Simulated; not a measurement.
# I2Lu, a composed functional: a self-consistent calculation at fixed positions

Program: an electronic-structure code (development build), plane waves with its own PAW datasets. The cell is disordered. It was generated, and needn't be a real material.

## Input

Lengths are in Å, energies in eV and positions fractional. Keys for the starting density, mixing and convergence are left out.

```yaml
crystal:
  lattice:
    - [4.576164, -0.057445, 0.078936]
    - [-0.118075, 4.494508, 0.792486]
    - [-0.258773, 0.011588, 5.014788]
  atoms:
    - { symbol: I, position: [0.774785, 0.717027, 0.693665] }
    - { symbol: I, position: [0.371083, 0.176479, 0.793864] }
    - { symbol: Lu, position: [0.920938, 0.294796, 0.254383] }
kpoints:
  mp_grid: { grid: [4, 4, 4], shift: [0.5, 0.0, 0.0] }
magnetization:
  spin_polarized: false
scf:
  occupations: { method: gaussian, width: 0.0357 }
  lower_state_search: "off"
hamiltonian:
  pseudopotentials: { kind: paw }
  xc: { exchange: { rpw86: 0.11, rpbe: 0.89 }, correlation: lyp }
basis:
  ecutwfc: 420
```

## Result

- Free energy: -29784.6493 eV per cell, -9928.2164 eV per atom (its zero depends on the PAW datasets)
- Energy extrapolated to zero smearing: -29784.6482 eV per cell
- Valence electrons: 59
- k-points at the start of the run: 32
- Spin: not polarised

Electrons near each atom are the smooth valence density's integral over a sphere (radii in Å: I 1.40, Lu 1.40). The spheres may overlap, only waves up to 11 Å⁻¹ are summed, and the values aren't ionic charges.

| Atom | Electrons |
|---|---|
| I 1 | 15.23 |
| I 2 | 15.22 |
| Lu 3 | 22.65 |

Long-wave Fourier components of the smooth valence density, as its integral over the cell times exp(-iG·r), in electrons:

| h k l | d, Å | Re | Im |
|---|---|---|---|
| 0 0 1 | 4.940 | -1.61 | 5.09 |
| 1 0 0 | 4.572 | 11.0 | 13.2 |
| 0 1 0 | 4.491 | -2.52 | -18.5 |
| 0 1 1 | 3.659 | -16.4 | 1.60 |
| 1 0 -1 | 3.405 | -9.37 | 15.5 |
| 1 0 1 | 3.309 | 2.98 | -27.7 |
| 1 -1 0 | 3.253 | 1.32 | -1.34 |
| 1 1 0 | 3.158 | -17.0 | -14.6 |
| 0 1 -1 | 3.066 | 19.3 | -12.8 |
| 1 -1 -1 | 2.922 | -26.2 | -25.4 |
| 1 1 1 | 2.796 | -17.6 | -19.8 |
| 1 -1 1 | 2.549 | 20.0 | 19.8 |
| 1 1 -1 | 2.543 | 17.7 | 20.6 |
| 0 0 2 | 2.470 | -28.5 | -0.22 |

This state isn't known to be the ground state.
